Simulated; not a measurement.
# Zn4As6Br2, r2SCAN: a self-consistent calculation at fixed positions

Program: an electronic-structure code (development build), plane waves with its own PAW datasets. The cell is a known structure type with other elements put in, then strained and with its atoms displaced. It was generated, and needn't be a real material.

## Input

Lengths are in Å, energies in eV and positions fractional. Keys for the starting density, mixing and convergence are left out.

```yaml
crystal:
  lattice:
    - [3.91312, 4.450113, -0.000461]
    - [3.95517, -4.487148, 0.056621]
    - [1.433041, 0.040526, -7.228617]
  atoms:
    - { symbol: Zn, position: [0.146326, 0.839809, 0.99617] }
    - { symbol: Zn, position: [0.834867, 0.151977, 0.507343] }
    - { symbol: Zn, position: [0.660395, 0.375079, 0.901563] }
    - { symbol: Zn, position: [0.36942, 0.666825, 0.412455] }
    - { symbol: As, position: [0.153045, 0.062948, 0.682585] }
    - { symbol: As, position: [0.067459, 0.15748, 0.185528] }
    - { symbol: As, position: [0.034293, 0.446353, 0.96569] }
    - { symbol: As, position: [0.462492, 0.027187, 0.454763] }
    - { symbol: As, position: [0.413801, 0.335323, 0.237748] }
    - { symbol: As, position: [0.316245, 0.428007, 0.746548] }
    - { symbol: Br, position: [0.619566, 0.88121, 0.954781] }
    - { symbol: Br, position: [0.875611, 0.618292, 0.462872] }
kpoints:
  mp_grid: { grid: [3, 3, 3], shift: [0.0, 0.5, 0.5] }
magnetization:
  spin_polarized: false
scf:
  occupations: { method: gaussian, width: 0.2405 }
  lower_state_search: "off"
hamiltonian:
  pseudopotentials: { kind: paw }
  xc: r2scan
basis:
  ecutwfc: 500
```

## Result

- Free energy: -48079.1065 eV per cell, -4006.5922 eV per atom (its zero depends on the PAW datasets)
- Energy extrapolated to zero smearing: -48079.1065 eV per cell
- Valence electrons: 152
- k-points at the start of the run: 14
- Spin: not polarised

Electrons near each atom are the smooth valence density's integral over a sphere (radii in Å: Zn 1.40, As 1.40, Br 1.40). The spheres may overlap, only waves up to 11 Å⁻¹ are summed, and the values aren't ionic charges.

| Atom | Electrons |
|---|---|
| Zn 1 | 11.21 |
| Zn 2 | 11.25 |
| Zn 3 | 11.20 |
| Zn 4 | 11.29 |
| As 5 | 14.25 |
| As 6 | 14.40 |
| As 7 | 14.61 |
| As 8 | 14.45 |
| As 9 | 14.30 |
| As 10 | 14.40 |
| Br 11 | 6.08 |
| Br 12 | 6.08 |

Long-wave Fourier components of the smooth valence density, as its integral over the cell times exp(-iG·r), in electrons:

| h k l | d, Å | Re | Im |
|---|---|---|---|
| 0 0 1 | 7.238 | 0.28 | 0.72 |
| 0 1 0 | 5.880 | 0.35 | -30.4 |
| 1 0 0 | 5.812 | 1.81 | -31.5 |
| 1 0 1 | 4.904 | 20.4 | 5.28 |
| 0 1 1 | 4.897 | -22.2 | -7.33 |
| 1 -1 0 | 4.468 | 6.01 | 3.24 |
| 0 1 -1 | 4.291 | -18.7 | 4.45 |
| 1 0 -1 | 4.234 | 19.3 | -7.95 |
| 1 1 0 | 3.864 | 9.73 | -4.47 |
| 1 -1 1 | 3.824 | 5.79 | -10.8 |
| 1 -1 -1 | 3.780 | -1.53 | -9.68 |
| 1 1 1 | 3.710 | -0.84 | 2.38 |
| 0 0 2 | 3.619 | 14.4 | 12.2 |
| 1 0 2 | 3.301 | -2.33 | 2.49 |

This state isn't known to be the ground state.
